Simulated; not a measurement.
# O7K6Bi2, r2SCAN: a self-consistent calculation at fixed positions

Program: an electronic-structure code (development build), plane waves with its own PAW datasets. The cell is a crystal's, with a point defect. It was generated, and needn't be a real material.

## Input

Lengths are in Å, energies in eV and positions fractional. Keys for the starting density, mixing and convergence are left out.

```yaml
crystal:
  lattice:
    - [6.272569, -0.005459, 0.000732]
    - [-1.714597, 6.188239, 0.000705]
    - [-0.835692, -1.800279, 7.192761]
  atoms:
    - { symbol: O, position: [0.022136, 0.101571, 0.229807] }
    - { symbol: O, position: [0.98365, 0.890502, 0.758917] }
    - { symbol: K, position: [0.163725, 0.765318, 0.159186] }
    - { symbol: K, position: [0.83948, 0.23965, 0.836277] }
    - { symbol: O, position: [0.171095, 0.54472, 0.428606] }
    - { symbol: O, position: [0.826456, 0.444107, 0.573999] }
    - { symbol: O, position: [0.752857, 0.479154, 0.147201] }
    - { symbol: O, position: [0.242313, 0.530903, 0.857055] }
    - { symbol: Bi, position: [0.837293, 0.297182, 0.316841] }
    - { symbol: Bi, position: [0.166, 0.71739, 0.678005] }
    - { symbol: K, position: [0.351806, 0.22284, 0.537581] }
    - { symbol: K, position: [0.651673, 0.778199, 0.467254] }
    - { symbol: O, position: [0.460825, 0.951214, 0.738451] }
    - { symbol: K, position: [0.327065, 0.221898, 0.033677] }
    - { symbol: K, position: [0.672094, 0.777092, 0.970319] }
kpoints:
  mp_grid: { grid: [3, 3, 3], shift: [0.5, 0.0, 0.5] }
magnetization:
  spin_polarized: false
scf:
  occupations: { method: fermi_dirac }
hamiltonian:
  pseudopotentials: { kind: paw }
  xc: r2scan
basis:
  ecutwfc: 500
```

## Result

- Free energy: -38058.2768 eV per cell, -2537.2185 eV per atom (its zero depends on the PAW datasets)
- Energy extrapolated to zero smearing: -38058.2763 eV per cell
- Valence electrons: 126
- k-points at the start of the run: 14
- Spin: not polarised

Electrons near each atom are the smooth valence density's integral over a sphere (radii in Å: O 0.95, K 1.40, Bi 1.40). The spheres may overlap, only waves up to 11 Å⁻¹ are summed, and the values aren't ionic charges.

| Atom | Electrons |
|---|---|
| O 1 | 5.70 |
| O 2 | 5.76 |
| K 3 | 7.91 |
| K 4 | 7.93 |
| O 5 | 5.74 |
| O 6 | 5.74 |
| O 7 | 5.69 |
| O 8 | 5.65 |
| Bi 9 | 13.34 |
| Bi 10 | 13.55 |
| K 11 | 7.87 |
| K 12 | 7.87 |
| O 13 | 5.71 |
| K 14 | 7.90 |
| K 15 | 7.90 |

Long-wave Fourier components of the smooth valence density, as its integral over the cell times exp(-iG·r), in electrons:

| h k l | d, Å | Re | Im |
|---|---|---|---|
| 0 0 1 | 7.193 | -5.11 | 5.82 |
| 0 1 0 | 6.002 | -7.41 | 1.97 |
| 1 0 0 | 5.949 | 16.2 | -1.43 |
| 0 1 -1 | 5.282 | 22.8 | -6.09 |
| 1 -1 0 | 5.045 | -18.5 | -0.86 |
| 1 0 -1 | 5.040 | -14.7 | 5.39 |
| 1 -1 1 | 4.241 | 10.4 | -5.63 |
| 1 0 1 | 4.233 | 9.00 | -5.37 |
| 0 1 1 | 4.140 | -9.31 | 5.69 |
| 1 -1 -1 | 4.027 | 11.5 | 6.08 |
| 1 1 -1 | 3.711 | 18.6 | 3.67 |
| 1 1 0 | 3.708 | 4.41 | -3.64 |
| 0 0 2 | 3.597 | -7.22 | -2.54 |
| 0 1 -2 | 3.480 | -19.3 | 1.01 |

This state isn't known to be the ground state.
